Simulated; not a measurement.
# BaMg2B2, r2SCAN: a self-consistent calculation at fixed positions

Program: an electronic-structure code (development build), plane waves with its own PAW datasets. The cell is a known structure type with other elements put in, then strained and with its atoms displaced. It was generated, and needn't be a real material.

## Input

Lengths are in Å, energies in eV and positions fractional. Keys for the starting density, mixing and convergence are left out.

```yaml
crystal:
  lattice:
    - [-0.009656, 4.242428, 0.020915]
    - [4.261534, -0.009656, 0.00915]
    - [2.115028, 2.091445, -5.064747]
  atoms:
    - { symbol: Ba, position: [0.000915, 0.994118, 0.007394] }
    - { symbol: Mg, position: [0.74589, 0.251249, 0.505976] }
    - { symbol: Mg, position: [0.248491, 0.745353, 0.500615] }
    - { symbol: B, position: [0.386733, 0.407571, 0.214252] }
    - { symbol: B, position: [0.604147, 0.611716, 0.776876] }
kpoints:
  mp_grid: { grid: [5, 5, 4], shift: [0.0, 0.5, 0.5] }
magnetization:
  spin_polarized: false
scf:
  occupations: { method: fermi_dirac }
  lower_state_search: "off"
hamiltonian:
  pseudopotentials: { kind: paw }
  xc: r2scan
basis:
  ecutwfc: 500
```

## Result

- Free energy: -10128.2178 eV per cell, -2025.6436 eV per atom (its zero depends on the PAW datasets)
- Energy extrapolated to zero smearing: -10128.1759 eV per cell
- Valence electrons: 36
- k-points at the start of the run: 50
- Spin: not polarised

Electrons near each atom are the smooth valence density's integral over a sphere (radii in Å: Ba 1.40, Mg 1.40, B 1.15). The spheres may overlap, only waves up to 11 Å⁻¹ are summed, and the values aren't ionic charges.

| Atom | Electrons |
|---|---|
| Ba 1 | 7.46 |
| Mg 2 | 9.09 |
| Mg 3 | 9.10 |
| B 4 | 2.39 |
| B 5 | 2.41 |

Long-wave Fourier components of the smooth valence density, as its integral over the cell times exp(-iG·r), in electrons:

| h k l | d, Å | Re | Im |
|---|---|---|---|
| 0 0 1 | 5.080 | -9.63 | 0.08 |
| 0 1 0 | 3.936 | 1.63 | 0.39 |
| 1 0 0 | 3.928 | 1.90 | -0.12 |
| 0 1 1 | 3.924 | 2.73 | 0.04 |
| 1 0 1 | 3.901 | 1.90 | -0.45 |
| 1 -1 0 | 3.013 | -8.09 | 0.01 |
| 1 1 1 | 3.000 | -8.11 | -0.17 |
| 1 0 -1 | 2.659 | 4.13 | 0.14 |
| 0 1 -1 | 2.657 | 3.71 | 0.12 |
| 0 1 2 | 2.646 | 3.14 | -0.15 |
| 1 0 2 | 2.634 | 4.05 | -0.17 |
| 1 -1 -1 | 2.596 | 16.0 | 0.39 |
| 1 1 0 | 2.594 | 16.2 | 0.44 |
| 1 -1 1 | 2.587 | 16.1 | -0.35 |

This state isn't known to be the ground state.
